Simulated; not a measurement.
# CoTaSn, a composed functional: a self-consistent calculation at fixed positions

Program: an electronic-structure code (development build), plane waves with its own PAW datasets. The cell is a known structure type with other elements put in, at an estimated volume. It was generated, and needn't be a real material.

## Input

Lengths are in Å, energies in eV and positions fractional. Keys for the starting density, mixing and convergence are left out.

```yaml
crystal:
  lattice:
    - [0.0, 2.9843237, 2.9843237]
    - [2.9843237, 0.0, 2.9843237]
    - [2.9843237, 2.9843237, 0.0]
  atoms:
    - { symbol: Co, position: [0.5, 0.5, 0.5] }
    - { symbol: Ta, position: [0.0, 0.0, 0.0] }
    - { symbol: Sn, position: [0.25, 0.25, 0.25] }
kpoints:
  mp_grid: { grid: [5, 5, 5], shift: [0.0, 0.0, 0.0] }
magnetization:
  spin_polarized: false
scf:
  occupations: { method: fermi_dirac }
  lower_state_search: "off"
hamiltonian:
  pseudopotentials: { kind: paw }
  xc: { exchange: r2scan, correlation: pbe }
basis:
  ecutwfc: 500
```

## Result

- Free energy: -21108.3046 eV per cell, -7036.1015 eV per atom (its zero depends on the PAW datasets)
- Energy extrapolated to zero smearing: -21108.2601 eV per cell
- Valence electrons: 44
- k-points at the start of the run: 10
- Spin: not polarised

Electrons near each atom are the smooth valence density's integral over a sphere (radii in Å: Co 1.39, Ta 1.40, Sn 1.40). The spheres may overlap, only waves up to 11 Å⁻¹ are summed, and the values aren't ionic charges.

| Atom | Electrons |
|---|---|
| Co 1 | 16.83 |
| Ta 2 | 11.24 |
| Sn 3 | 13.05 |

Long-wave Fourier components of the smooth valence density, as the integral over the cell of the density times exp(-iG·r), in electrons:

| h k l | d, Å | Re | Im |
|---|---|---|---|
| 0 0 1 | 3.446 | -5.96 | -9.11 |
| 0 1 0 | 3.446 | -5.96 | -9.11 |
| 1 0 0 | 3.446 | -5.96 | -9.11 |
| 1 1 1 | 3.446 | -5.96 | 9.11 |
| 0 1 1 | 2.984 | 10.9 | 0.00 |
| 1 0 1 | 2.984 | 10.9 | 0.00 |
| 1 1 0 | 2.984 | 10.9 | 0.00 |
| 0 1 -1 | 2.110 | 19.4 | 0.00 |
| 1 0 -1 | 2.110 | 19.4 | 0.00 |
| 1 1 2 | 2.110 | 19.4 | 0.00 |
| 1 2 1 | 2.110 | 19.4 | 0.00 |
| 1 -1 0 | 2.110 | 19.4 | 0.00 |
| 2 1 1 | 2.110 | 19.4 | 0.00 |
| 0 1 2 | 1.800 | -5.90 | 4.39 |

This state isn't known to be the ground state. Spin polarisation was switched off, and a magnetic state may lie much lower.
